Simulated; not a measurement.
# SZr, a composed functional: a self-consistent calculation at fixed positions

Program: an electronic-structure code (development build), plane waves with its own PAW datasets. The cell is a known structure type with other elements put in, then strained and with its atoms displaced. It was generated, and needn't be a real material.

## Input

Lengths are in Å, energies in eV and positions fractional. Keys for the starting density, mixing and convergence are left out.

```yaml
crystal:
  lattice:
    - [0.025467, 2.629913, 2.565709]
    - [2.509038, 0.015573, 2.575602]
    - [2.499541, 2.63031, 0.02507]
  atoms:
    - { symbol: S, position: [0.980015, 0.041214, 0.038409] }
    - { symbol: Zr, position: [0.492677, 0.530965, 0.440569] }
kpoints:
  mp_grid: { grid: [6, 6, 6], shift: [0.5, 0.0, 0.0] }
magnetization:
  spin_polarized: false
scf:
  occupations: { method: fermi_dirac }
  lower_state_search: "off"
hamiltonian:
  pseudopotentials: { kind: paw }
  xc: { exchange: r2scan, correlation: pbe }
basis:
  ecutwfc: 500
```

## Result

- Free energy: -5102.9991 eV per cell, -2551.4995 eV per atom (its zero depends on the PAW datasets)
- Energy extrapolated to zero smearing: -5102.9792 eV per cell
- Valence electrons: 18
- k-points at the start of the run: 108
- Spin: not polarised

Electrons near each atom are the smooth valence density's integral over a sphere (radii in Å: S 1.32, Zr 1.40). The spheres may overlap, only waves up to 11 Å⁻¹ are summed, and the values aren't ionic charges.

| Atom | Electrons |
|---|---|
| S 1 | 5.95 |
| Zr 2 | 10.41 |

Long-wave Fourier components of the smooth valence density, as its integral over the cell times exp(-iG·r), in electrons:

| h k l | d, Å | Re | Im |
|---|---|---|---|
| 1 1 1 | 2.977 | -3.30 | -2.36 |
| 0 1 0 | 2.953 | -3.20 | 0.45 |
| 0 0 1 | 2.938 | -2.89 | -2.81 |
| 1 0 0 | 2.937 | -3.23 | 0.07 |
| 1 0 1 | 2.622 | 6.60 | 1.82 |
| 1 1 0 | 2.558 | 6.67 | -0.97 |
| 0 1 1 | 2.491 | 6.08 | -0.03 |
| 2 1 1 | 1.836 | 3.03 | 0.55 |
| 0 1 -1 | 1.826 | 2.68 | -1.38 |
| 1 1 2 | 1.812 | 2.43 | 1.09 |
| 1 -1 0 | 1.801 | 2.74 | 0.76 |
| 1 2 1 | 1.797 | 2.77 | -0.22 |
| 1 0 -1 | 1.772 | 2.59 | -0.58 |
| 2 1 2 | 1.577 | -1.36 | -1.05 |

This state isn't known to be the ground state.
